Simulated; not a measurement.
# B15, r2SCAN: a self-consistent calculation at fixed positions

Program: an electronic-structure code (development build), plane waves with its own PAW datasets. The cell matches entry 9017472 of the Crystallography Open Database, at 0.989 times its volume per atom.

## Input

Lengths are in Å, energies in eV and positions fractional. Keys for the starting density, mixing and convergence are left out.

```yaml
crystal:
  lattice:
    - [2.787055, 1.609108, 4.010889]
    - [-2.787055, 1.609108, 4.010889]
    - [0.0, -3.218217, 4.010889]
  atoms:
    - { symbol: B, position: [0.5, 0.5, 0.5] }
    - { symbol: B, position: [0.8039, 0.3161, 0.8039] }
    - { symbol: B, position: [0.8039, 0.8039, 0.3161] }
    - { symbol: B, position: [0.3161, 0.8039, 0.8039] }
    - { symbol: B, position: [0.1961, 0.6839, 0.1961] }
    - { symbol: B, position: [0.6839, 0.1961, 0.1961] }
    - { symbol: B, position: [0.1961, 0.1961, 0.6839] }
    - { symbol: B, position: [0.006, 0.3295, 0.006] }
    - { symbol: B, position: [0.006, 0.006, 0.3295] }
    - { symbol: B, position: [0.3295, 0.006, 0.006] }
    - { symbol: B, position: [0.994, 0.6705, 0.994] }
    - { symbol: B, position: [0.6705, 0.994, 0.994] }
    - { symbol: B, position: [0.994, 0.994, 0.6705] }
    - { symbol: B, position: [0.6192, 0.6192, 0.6192] }
    - { symbol: B, position: [0.3808, 0.3808, 0.3808] }
kpoints:
  mp_grid: { grid: [4, 4, 4], shift: [0.5, 0.5, 0.5] }
magnetization:
  spin_polarized: false
scf:
  occupations: { method: fermi_dirac }
  lower_state_search: "off"
hamiltonian:
  pseudopotentials: { kind: paw }
  xc: r2scan
basis:
  ecutwfc: 500
```

## Result

- Free energy: -2343.2387 eV per cell, -156.2159 eV per atom (its zero depends on the PAW datasets)
- Energy extrapolated to zero smearing: -2343.1579 eV per cell
- Valence electrons: 45
- k-points at the start of the run: 10
- Spin: not polarised

Electrons near each atom are the smooth valence density's integral over a sphere (radii in Å: B 1.15). The spheres may overlap, only waves up to 11 Å⁻¹ are summed, and the values aren't ionic charges.

| Atom | Electrons |
|---|---|
| B 1 | 3.34 |
| B 2 | 3.72 |
| B 3 | 3.72 |
| B 4 | 3.72 |
| B 5 | 3.72 |
| B 6 | 3.72 |
| B 7 | 3.72 |
| B 8 | 3.55 |
| B 9 | 3.55 |
| B 10 | 3.55 |
| B 11 | 3.55 |
| B 12 | 3.55 |
| B 13 | 3.55 |
| B 14 | 4.13 |
| B 15 | 4.13 |

Long-wave Fourier components of the smooth valence density, as its integral over the cell times exp(-iG·r), in electrons:

| h k l | d, Å | Re | Im |
|---|---|---|---|
| 0 0 1 | 4.480 | 2.24 | 0.00 |
| 0 1 0 | 4.480 | 2.24 | 0.00 |
| 1 0 0 | 4.480 | 2.24 | 0.00 |
| 1 1 1 | 4.011 | 4.73 | 0.00 |
| 0 1 1 | 3.765 | 4.38 | 0.00 |
| 1 0 1 | 3.765 | 4.38 | 0.00 |
| 1 1 0 | 3.765 | 4.38 | 0.00 |
| 0 1 -1 | 2.787 | 1.69 | 0.00 |
| 1 0 -1 | 2.787 | 1.69 | 0.00 |
| 1 -1 0 | 2.787 | 1.69 | 0.00 |
| 1 1 2 | 2.553 | -5.35 | 0.00 |
| 1 2 1 | 2.553 | -5.35 | 0.00 |
| 2 1 1 | 2.553 | -5.35 | 0.00 |
| 1 1 -1 | 2.366 | -6.88 | 0.00 |

This state isn't known to be the ground state.
